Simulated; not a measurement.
# ScB2, a composed functional: a self-consistent calculation at fixed positions

Program: an electronic-structure code (development build), plane waves with its own PAW datasets. The cell is strained, with displaced atoms. It was generated, and needn't be a real material.

## Input

Lengths are in Å, energies in eV and positions fractional. Keys for the starting density, mixing and convergence are left out.

```yaml
crystal:
  lattice:
    - [1.64805, 2.753608, -0.004426]
    - [-1.494945, 2.665212, -0.031341]
    - [0.030077, -0.023075, 3.560405]
  atoms:
    - { symbol: Sc, position: [0.998231, 0.974968, 0.998954] }
    - { symbol: B, position: [0.32573, 0.342899, 0.519438] }
    - { symbol: B, position: [0.678876, 0.672984, 0.50707] }
kpoints:
  mp_grid: { grid: [4, 5, 3], shift: [0, 0, 0] }
magnetization:
  spin_polarized: false
scf:
  occupations: { method: gaussian, width: 0.0709 }
hamiltonian:
  pseudopotentials: { kind: paw }
  xc:
    exchange: pbe
    correlation: pbe
    exx: { coeff: 0.301, omega: 0.274 }
basis:
  ecutwfc: 420
```

## Result

The hybrid ran on the mesh above. Its free energy and density were then corrected to a 6×7×5 mesh, by adding the change that a PBE run showed between the two meshes.

- Free energy: -2450.5691 eV per cell, -816.8564 eV per atom (its zero depends on the PAW datasets)
- Valence electrons: 17
- k-points at the start of the run: 31
- Spin: not polarised

Electrons near each atom are the smooth valence density's integral over a sphere (radii in Å: Sc 1.40, B 1.15). The spheres may overlap, only waves up to 11 Å⁻¹ are summed, and the values aren't ionic charges.

| Atom | Electrons |
|---|---|
| Sc 1 | 9.86 |
| B 2 | 3.20 |
| B 3 | 3.20 |

Long-wave Fourier components of the smooth valence density, as its integral over the cell times exp(-iG·r), in electrons:

| h k l | d, Å | Re | Im |
|---|---|---|---|
| 0 0 1 | 3.560 | 3.69 | 0.36 |
| 1 0 0 | 2.784 | 4.73 | 0.08 |
| 1 1 0 | 2.706 | 4.32 | 1.06 |
| 0 1 0 | 2.651 | 4.37 | 0.95 |
| 1 0 1 | 2.202 | 5.28 | 0.01 |
| 1 0 -1 | 2.184 | 5.10 | 0.07 |
| 1 1 -1 | 2.169 | 5.27 | 0.73 |
| 0 1 -1 | 2.148 | 5.04 | 0.69 |
| 1 1 1 | 2.140 | 5.03 | 0.65 |
| 0 1 1 | 2.104 | 4.94 | 0.59 |
| 0 0 2 | 1.780 | 3.87 | -0.06 |
| 2 1 0 | 1.604 | 2.88 | 0.47 |
| 1 -1 0 | 1.569 | 2.68 | -0.38 |
| 1 2 0 | 1.527 | 2.38 | 0.77 |

This state isn't known to be the ground state.
